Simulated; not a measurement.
# V2P2, PBE +U: a self-consistent calculation at fixed positions

Program: an electronic-structure code (development build), plane waves with its own PAW datasets. The cell is a known structure type with other elements put in, at an estimated volume. It was generated, and needn't be a real material.

## Input

Lengths are in Å, energies in eV and positions fractional. Keys for the starting density, mixing and convergence are left out.

```yaml
crystal:
  lattice:
    - [5.15999544, 2.57999772, 2.57999772]
    - [2.57999772, 5.15999544, 2.57999772]
    - [2.57999772, 2.57999772, 5.15999544]
  atoms:
    - { symbol: V, position: [0.0, 0.0, 0.0], spin: 2.0 }
    - { symbol: V, position: [0.5, 0.5, 0.5], spin: -2.0 }
    - { symbol: P, position: [0.25, 0.25, 0.25] }
    - { symbol: P, position: [0.75, 0.75, 0.75] }
kpoints:
  mp_grid: { grid: [6, 6, 6], shift: [0.5, 0.5, 0.5] }
magnetization:
  spin_polarized: true
scf:
  occupations: { method: fermi_dirac }
hamiltonian:
  pseudopotentials: { kind: paw }
  xc: pbe
  hubbard:
    projectors: all-electron-ortho-atomic
    sites: [{ species: V, l: d, u_eff: 6.15 }]
basis:
  ecutwfc: 420
```

## Result

- Free energy: -7329.5592 eV per cell, -1832.3898 eV per atom (its zero depends on the PAW datasets)
- Energy extrapolated to zero smearing: -7329.5349 eV per cell
- Valence electrons: 36
- k-points at the start of the run: 108 (the crystal's symmetry wasn't imposed)
- Spin: collinear
- Total spin moment of the cell: about -0.8 μB

Electrons near each atom are the smooth valence density's integral over a sphere (radii in Å: V 1.40, P 1.39). The spheres may overlap, only waves up to 11 Å⁻¹ are summed, and the values aren't ionic charges. The spin moments are the program's own, from other spheres that don't overlap.

| Atom | Electrons | Spin moment, μB |
|---|---|---|
| V 1 | 11.93 | 2.31 |
| V 2 | 12.00 | -2.62 |
| P 3 | 4.65 | -0.12 |
| P 4 | 4.65 | -0.12 |

Long-wave Fourier components of the smooth valence density, as the integral over the cell of the density times exp(-iG·r), in electrons:

| h k l | d, Å | Re | Im |
|---|---|---|---|
| 1 1 1 | 5.958 | -0.04 | 0.00 |
| 0 0 1 | 3.112 | -0.08 | 0.00 |
| 0 1 0 | 3.112 | -0.04 | 0.00 |
| 1 0 0 | 3.112 | -0.04 | 0.00 |
| 0 1 1 | 2.979 | 13.0 | 0.00 |
| 1 0 1 | 2.979 | 13.0 | 0.00 |
| 1 1 0 | 2.979 | 13.0 | 0.00 |
| 2 2 2 | 2.979 | 13.0 | 0.00 |
| 1 1 2 | 2.580 | 17.0 | 0.00 |
| 1 2 1 | 2.580 | 17.2 | 0.00 |
| 2 1 1 | 2.580 | 17.2 | 0.00 |
| 1 2 2 | 2.368 | -0.12 | 0.00 |
| 2 1 2 | 2.368 | -0.12 | 0.00 |
| 2 2 1 | 2.368 | -0.04 | 0.00 |

This state isn't known to be the ground state.
